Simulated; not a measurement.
# Cs4Au4Eu4, a composed functional: a self-consistent calculation at fixed positions

Program: an electronic-structure code (development build), plane waves with its own PAW datasets. The cell is a known structure type with other elements put in, at an estimated volume. It was generated, and needn't be a real material.

## Input

Lengths are in Å, energies in eV and positions fractional. Keys for the starting density, mixing and convergence are left out.

```yaml
crystal:
  lattice:
    - [8.337102, 0.0, 0.0]
    - [0.0, 4.974331, 0.0]
    - [0.0, 0.0, 9.699388]
  atoms:
    - { symbol: Cs, position: [0.1453, 0.25, 0.062] }
    - { symbol: Cs, position: [0.3547, 0.75, 0.562] }
    - { symbol: Cs, position: [0.6453, 0.25, 0.438] }
    - { symbol: Cs, position: [0.8547, 0.75, 0.938] }
    - { symbol: Au, position: [0.26111, 0.25, 0.37497] }
    - { symbol: Au, position: [0.23889, 0.75, 0.87497] }
    - { symbol: Au, position: [0.76111, 0.25, 0.12503] }
    - { symbol: Au, position: [0.73889, 0.75, 0.62503] }
    - { symbol: Eu, position: [0.03654, 0.25, 0.68344] }
    - { symbol: Eu, position: [0.46346, 0.75, 0.18344] }
    - { symbol: Eu, position: [0.53654, 0.25, 0.81656] }
    - { symbol: Eu, position: [0.96346, 0.75, 0.31656] }
kpoints:
  mp_grid: { grid: [2, 4, 2], shift: [0.5, 0.5, 0.5] }
magnetization:
  spin_polarized: false
scf:
  occupations: { method: fermi_dirac }
  lower_state_search: "off"
hamiltonian:
  pseudopotentials: { kind: paw }
  xc:
    exchange: { pbe: { weight: 1.0, kappa: 0.933, mu: 0.2048 } }
    correlation: lyp
basis:
  ecutwfc: 420
```

## Result

- Free energy: -110026.2248 eV per cell, -9168.8521 eV per atom (its zero depends on the PAW datasets)
- Energy extrapolated to zero smearing: -110024.2579 eV per cell
- Valence electrons: 180
- k-points at the start of the run: 2
- Spin: not polarised

Electrons near each atom are the smooth valence density's integral over a sphere (radii in Å: Cs 1.40, Au 1.40, Eu 1.40). The spheres may overlap, only waves up to 11 Å⁻¹ are summed, and the values aren't ionic charges.

| Atom | Electrons |
|---|---|
| Cs 1 | 6.77 |
| Cs 2 | 6.77 |
| Cs 3 | 6.77 |
| Cs 4 | 6.77 |
| Au 5 | 17.85 |
| Au 6 | 17.85 |
| Au 7 | 17.85 |
| Au 8 | 17.85 |
| Eu 9 | 14.70 |
| Eu 10 | 14.70 |
| Eu 11 | 14.70 |
| Eu 12 | 14.70 |

Long-wave Fourier components of the smooth valence density, as its integral over the cell times exp(-iG·r), in electrons:

| h k l | d, Å | Re | Im |
|---|---|---|---|
| 1 0 1 | 6.322 | -4.25 | 0.00 |
| 1 0 -1 | 6.322 | -4.25 | 0.00 |
| 0 0 2 | 4.850 | -19.1 | 0.00 |
| 0 1 1 | 4.426 | -4.95 | 0.00 |
| 0 1 -1 | 4.426 | 4.95 | 0.00 |
| 1 0 2 | 4.192 | 39.9 | 0.00 |
| 1 0 -2 | 4.192 | -39.9 | 0.00 |
| 2 0 0 | 4.169 | -19.8 | 0.00 |
| 1 1 1 | 3.909 | 31.3 | 0.00 |
| 1 1 -1 | 3.909 | 31.3 | 0.00 |
| 1 -1 1 | 3.909 | -31.3 | 0.00 |
| 1 -1 -1 | 3.909 | -31.3 | 0.00 |
| 2 0 1 | 3.830 | 17.8 | 0.00 |
| 2 0 -1 | 3.830 | -17.8 | 0.00 |

A later search on this cell and these settings reached a state 45 meV per atom lower, so the state above isn't the ground state.
